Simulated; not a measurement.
# FeF3Rb, PBE +U: a self-consistent calculation at fixed positions

Program: an electronic-structure code (development build), plane waves with its own PAW datasets. The cell is a known structure type with other elements put in, at an estimated volume. It was generated, and needn't be a real material.

## Input

Lengths are in Å, energies in eV and positions fractional. Keys for the starting density, mixing and convergence are left out.

```yaml
crystal:
  lattice:
    - [4.14076585, 0.0, 0.0]
    - [0.0, 4.14076585, 0.0]
    - [0.0, 0.0, 4.14076585]
  atoms:
    - { symbol: Fe, position: [0.0, 0.0, 0.0], spin: 4.0 }
    - { symbol: F, position: [0.5, 0.0, 0.0] }
    - { symbol: F, position: [0.0, 0.5, 0.0] }
    - { symbol: F, position: [0.0, 0.0, 0.5] }
    - { symbol: Rb, position: [0.5, 0.5, 0.5] }
kpoints:
  mp_grid: { grid: [4, 4, 4], shift: [0.5, 0.5, 0.5] }
magnetization:
  spin_polarized: true
scf:
  occupations: { method: gaussian, width: 0.0336 }
hamiltonian:
  pseudopotentials: { kind: paw }
  xc: pbe
  hubbard:
    projectors: all-electron-ortho-atomic
    sites: [{ species: Fe, l: d, u_eff: 3.12 }]
basis:
  ecutwfc: 420
```

## Result

- Free energy: -10175.4243 eV per cell, -2035.0849 eV per atom (its zero depends on the PAW datasets)
- Energy extrapolated to zero smearing: -10175.4243 eV per cell
- Valence electrons: 46
- k-points at the start of the run: 32 (the crystal's symmetry wasn't imposed)
- Spin: collinear
- Total spin moment of the cell: about 4.0 μB

Electrons near each atom are the smooth valence density's integral over a sphere (radii in Å: Fe 1.40, F 0.96, Rb 1.40). The spheres may overlap, only waves up to 11 Å⁻¹ are summed, and the values aren't ionic charges. The spin moments are the program's own, from other spheres that don't overlap.

| Atom | Electrons | Spin moment, μB |
|---|---|---|
| Fe 1 | 15.37 | 3.46 |
| F 2 | 6.73 | 0.06 |
| F 3 | 6.73 | 0.06 |
| F 4 | 6.73 | 0.05 |
| Rb 5 | 7.50 | 0.00 |

Eigenvalues of the Hubbard occupation matrices (spin up; spin down):

- Fe 1 3d: 1.00 1.00 1.00 1.00 1.00; 0.03 0.03 0.08 0.09 0.99

Long-wave Fourier components of the smooth valence density, as its integral over the cell times exp(-iG·r), in electrons:

| h k l | d, Å | Re | Im |
|---|---|---|---|
| 0 0 1 | 4.141 | 13.4 | 0.00 |
| 0 1 0 | 4.141 | 13.4 | 0.00 |
| 1 0 0 | 4.141 | 13.4 | 0.00 |
| 0 1 1 | 2.928 | 9.72 | 0.00 |
| 0 1 -1 | 2.928 | 9.72 | 0.00 |
| 1 0 1 | 2.928 | 9.72 | 0.00 |
| 1 0 -1 | 2.928 | 9.72 | 0.00 |
| 1 1 0 | 2.928 | 9.66 | 0.00 |
| 1 -1 0 | 2.928 | 9.86 | 0.00 |
| 1 1 1 | 2.391 | -7.35 | 0.00 |
| 1 1 -1 | 2.391 | -7.35 | 0.00 |
| 1 -1 1 | 2.391 | -7.22 | 0.00 |
| 1 -1 -1 | 2.391 | -7.22 | 0.00 |
| 0 0 2 | 2.070 | 23.1 | 0.00 |

This state isn't known to be the ground state.
